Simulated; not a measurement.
# Te4Br4Mo2, r2SCAN: a self-consistent calculation at fixed positions

Program: an electronic-structure code (development build), plane waves with its own PAW datasets. The cell is a known structure type with other elements put in, then strained and with its atoms displaced. It was generated, and needn't be a real material.

## Input

Lengths are in Å, energies in eV and positions fractional. Keys for the starting density, mixing and convergence are left out.

```yaml
crystal:
  lattice:
    - [3.489287, 5.883082, 0.049604]
    - [-3.413459, 5.877237, 0.08608]
    - [-0.117046, -3.15533, 6.654911]
  atoms:
    - { symbol: Te, position: [0.031237, 0.733769, 0.116502] }
    - { symbol: Te, position: [0.938964, 0.277533, 0.878558] }
    - { symbol: Br, position: [0.649898, 0.577661, 0.222143] }
    - { symbol: Br, position: [0.349232, 0.424807, 0.778602] }
    - { symbol: Te, position: [0.073049, 0.096092, 0.296906] }
    - { symbol: Te, position: [0.90916, 0.905427, 0.663177] }
    - { symbol: Mo, position: [0.254013, 0.890575, 0.008747] }
    - { symbol: Mo, position: [0.785064, 0.067678, 0.994045] }
    - { symbol: Br, position: [0.551906, 0.823223, 0.781115] }
    - { symbol: Br, position: [0.465542, 0.190173, 0.210792] }
kpoints:
  mp_grid: { grid: [3, 3, 3], shift: [0.0, 0.0, 0.5] }
magnetization:
  spin_polarized: false
scf:
  occupations: { method: fermi_dirac, width: 0.0716 }
  lower_state_search: "off"
hamiltonian:
  pseudopotentials: { kind: paw }
  xc: r2scan
basis:
  ecutwfc: 500
```

## Result

- Free energy: -49085.2344 eV per cell, -4908.5234 eV per atom (its zero depends on the PAW datasets)
- Energy extrapolated to zero smearing: -49085.1866 eV per cell
- Valence electrons: 120
- k-points at the start of the run: 14
- Spin: not polarised

Electrons near each atom are the smooth valence density's integral over a sphere (radii in Å: Te 1.40, Br 1.40, Mo 1.40). The spheres may overlap, only waves up to 11 Å⁻¹ are summed, and the values aren't ionic charges.

| Atom | Electrons |
|---|---|
| Te 1 | 14.54 |
| Te 2 | 14.31 |
| Br 3 | 6.10 |
| Br 4 | 6.07 |
| Te 5 | 14.57 |
| Te 6 | 14.27 |
| Mo 7 | 12.74 |
| Mo 8 | 13.28 |
| Br 9 | 6.15 |
| Br 10 | 6.11 |

Long-wave Fourier components of the smooth valence density, as its integral over the cell times exp(-iG·r), in electrons:

| h k l | d, Å | Re | Im |
|---|---|---|---|
| 0 0 1 | 6.690 | 38.2 | -1.26 |
| 0 1 0 | 5.802 | 32.9 | 2.48 |
| 1 0 0 | 5.793 | 34.3 | 4.00 |
| 1 1 -1 | 5.424 | 18.1 | -0.43 |
| 1 1 0 | 5.342 | 24.3 | 1.62 |
| 1 0 -1 | 5.026 | 20.0 | 1.22 |
| 0 1 -1 | 4.926 | 6.40 | 2.27 |
| 0 1 1 | 3.988 | 6.65 | -0.50 |
| 1 0 1 | 3.932 | -3.27 | -1.95 |
| 1 1 -2 | 3.589 | -25.4 | 3.70 |
| 1 1 1 | 3.519 | 3.55 | -2.75 |
| 1 -1 0 | 3.451 | 10.6 | 2.19 |
| 2 1 -1 | 3.403 | 2.62 | -0.70 |
| 1 2 -1 | 3.375 | 9.27 | 1.77 |

This state isn't known to be the ground state.
